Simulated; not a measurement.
# CF2H, a composed functional: a self-consistent calculation at fixed positions

Program: an electronic-structure code (development build), plane waves with its own PAW datasets. The system is an isolated atom, molecule or cluster in a periodic box.

## Input

Lengths are in Å, energies in eV and positions fractional. Keys for the starting density, mixing and convergence are left out.

```yaml
crystal:
  lattice:
    - [9.830588, 0.0, 0.0]
    - [0.0, 11.023945, 0.0]
    - [0.0, 0.0, 11.133997]
  atoms:
    - { symbol: C, position: [0.54731114, 0.503414666, 0.46187243], spin: 1.0 }
    - { symbol: F, position: [0.451631694, 0.415252511, 0.44139856], spin: 0.0 }
    - { symbol: H, position: [0.512212999, 0.584747489, 0.417566255], spin: 0.0 }
    - { symbol: F, position: [0.548368306, 0.525974518, 0.582433745], spin: 0.0 }
kpoints:
  mp_grid: { grid: [1, 1, 1], shift: [0.0, 0.0, 0.0] }
magnetization:
  spin_polarized: true
scf:
  occupations: { method: fermi_dirac, width: 0.012 }
hamiltonian:
  pseudopotentials: { kind: paw }
  xc: { exchange: b88, correlation: pbe }
basis:
  ecutwfc: 420
```

## Result

- Free energy: -1884.4915 eV per cell, -471.1229 eV per atom (its zero depends on the PAW datasets)
- Energy extrapolated to zero smearing: -1884.4915 eV per cell
- Valence electrons: 19
- k-points at the start of the run: 1
- Spin: collinear
- Total spin moment of the cell: about 1.0 μB

Electrons near each atom are the smooth valence density's integral over a sphere (radii in Å: C 1.06, F 0.96, H 0.66). The spheres may overlap, only waves up to 11 Å⁻¹ are summed, and the values aren't ionic charges. The spin moments are the program's own, from other spheres that don't overlap.

| Atom | Electrons | Spin moment, μB |
|---|---|---|
| C 1 | 4.77 | 0.17 |
| F 2 | 6.80 | 0.08 |
| H 3 | 0.89 | 0.03 |
| F 4 | 6.81 | 0.08 |

Long-wave Fourier components of the smooth valence density, as its integral over the cell times exp(-iG·r), in electrons:

| h k l | d, Å | Re | Im |
|---|---|---|---|
| 0 0 1 | 11.134 | -16.9 | -0.37 |
| 0 1 0 | 11.024 | -17.3 | -1.90 |
| 1 0 0 | 9.831 | -17.5 | 1.16 |
| 0 1 1 | 7.834 | 13.8 | 1.82 |
| 0 1 -1 | 7.834 | 16.9 | 1.83 |
| 1 0 1 | 7.369 | 14.1 | -0.61 |
| 1 0 -1 | 7.369 | 17.0 | -1.27 |
| 1 1 0 | 7.337 | 14.5 | 0.39 |
| 1 -1 0 | 7.337 | 17.4 | -3.10 |
| 1 1 1 | 6.126 | -10.1 | -0.31 |
| 1 1 -1 | 6.126 | -15.7 | -0.81 |
| 1 -1 1 | 6.126 | -15.6 | 2.60 |
| 1 -1 -1 | 6.126 | -15.3 | 3.01 |
| 0 0 2 | 5.567 | 11.4 | 0.97 |

This state isn't known to be the ground state.
